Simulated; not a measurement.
# Cu2Al2O4, a composed functional: a self-consistent calculation at fixed positions

Program: an electronic-structure code (development build), plane waves with its own PAW datasets. The cell is strained, with displaced atoms. It was generated, and needn't be a real material.

## Input

Lengths are in Å, energies in eV and positions fractional. Keys for the starting density, mixing and convergence are left out.

```yaml
crystal:
  lattice:
    - [2.877613, -0.006978, 0.020657]
    - [-1.44485, 2.507078, 0.024789]
    - [0.082603, 0.162153, 11.441828]
  atoms:
    - { symbol: Cu, position: [0.324673, 0.667925, 0.255236] }
    - { symbol: Cu, position: [0.672015, 0.340027, 0.755228] }
    - { symbol: Al, position: [0.002248, 0.987334, 0.996914] }
    - { symbol: Al, position: [0.010379, 0.012946, 0.487304] }
    - { symbol: O, position: [0.334636, 0.707342, 0.075204] }
    - { symbol: O, position: [0.696867, 0.369469, 0.586217] }
    - { symbol: O, position: [0.312001, 0.669622, 0.402882] }
    - { symbol: O, position: [0.689664, 0.29976, 0.918964] }
kpoints:
  mp_grid: { grid: [7, 7, 2], shift: [0.0, 0.5, 0.5] }
magnetization:
  spin_polarized: true
scf:
  occupations: { method: fermi_dirac }
hamiltonian:
  pseudopotentials: { kind: paw }
  xc:
    exchange: { pbe: { weight: 1.0, kappa: 1.159, mu: 0.2658 } }
    correlation: { pbesol: 1.0 }
basis:
  ecutwfc: 420
```

## Result

- Free energy: -16704.9848 eV per cell, -2088.1231 eV per atom (its zero depends on the PAW datasets)
- Energy extrapolated to zero smearing: -16704.9847 eV per cell
- Valence electrons: 68
- k-points at the start of the run: 49
- Spin: collinear, with every site's spin moment under 0.01 μB

Electrons near each atom are the smooth valence density's integral over a sphere (radii in Å: Cu 1.40, Al 1.40, O 0.95). The spheres may overlap, only waves up to 11 Å⁻¹ are summed, and the values aren't ionic charges.

| Atom | Electrons |
|---|---|
| Cu 1 | 19.14 |
| Cu 2 | 18.74 |
| Al 3 | 4.21 |
| Al 4 | 3.38 |
| O 5 | 5.89 |
| O 6 | 5.78 |
| O 7 | 5.98 |
| O 8 | 5.92 |

Long-wave Fourier components of the smooth valence density, as the integral over the cell of the density times exp(-iG·r), in electrons:

| h k l | d, Å | Re | Im |
|---|---|---|---|
| 0 0 1 | 11.438 | 0.55 | -0.28 |
| 0 0 2 | 5.719 | -20.4 | 3.10 |
| 0 0 3 | 3.812 | 2.62 | 0.10 |
| 0 0 4 | 2.859 | 20.0 | -4.74 |
| 0 1 0 | 2.503 | -20.2 | 0.98 |
| 1 -1 0 | 2.500 | -23.7 | -0.59 |
| 1 0 0 | 2.489 | -18.1 | 0.19 |
| 0 1 1 | 2.459 | 31.2 | -1.95 |
| 1 0 1 | 2.446 | -31.1 | 0.91 |
| 1 -1 -1 | 2.443 | -29.6 | -1.01 |
| 1 -1 1 | 2.442 | 26.7 | 1.03 |
| 0 1 -1 | 2.431 | -27.3 | -0.02 |
| 1 0 -1 | 2.419 | 29.4 | 0.63 |
| 0 1 2 | 2.317 | 10.6 | -0.72 |

This state isn't known to be the ground state.
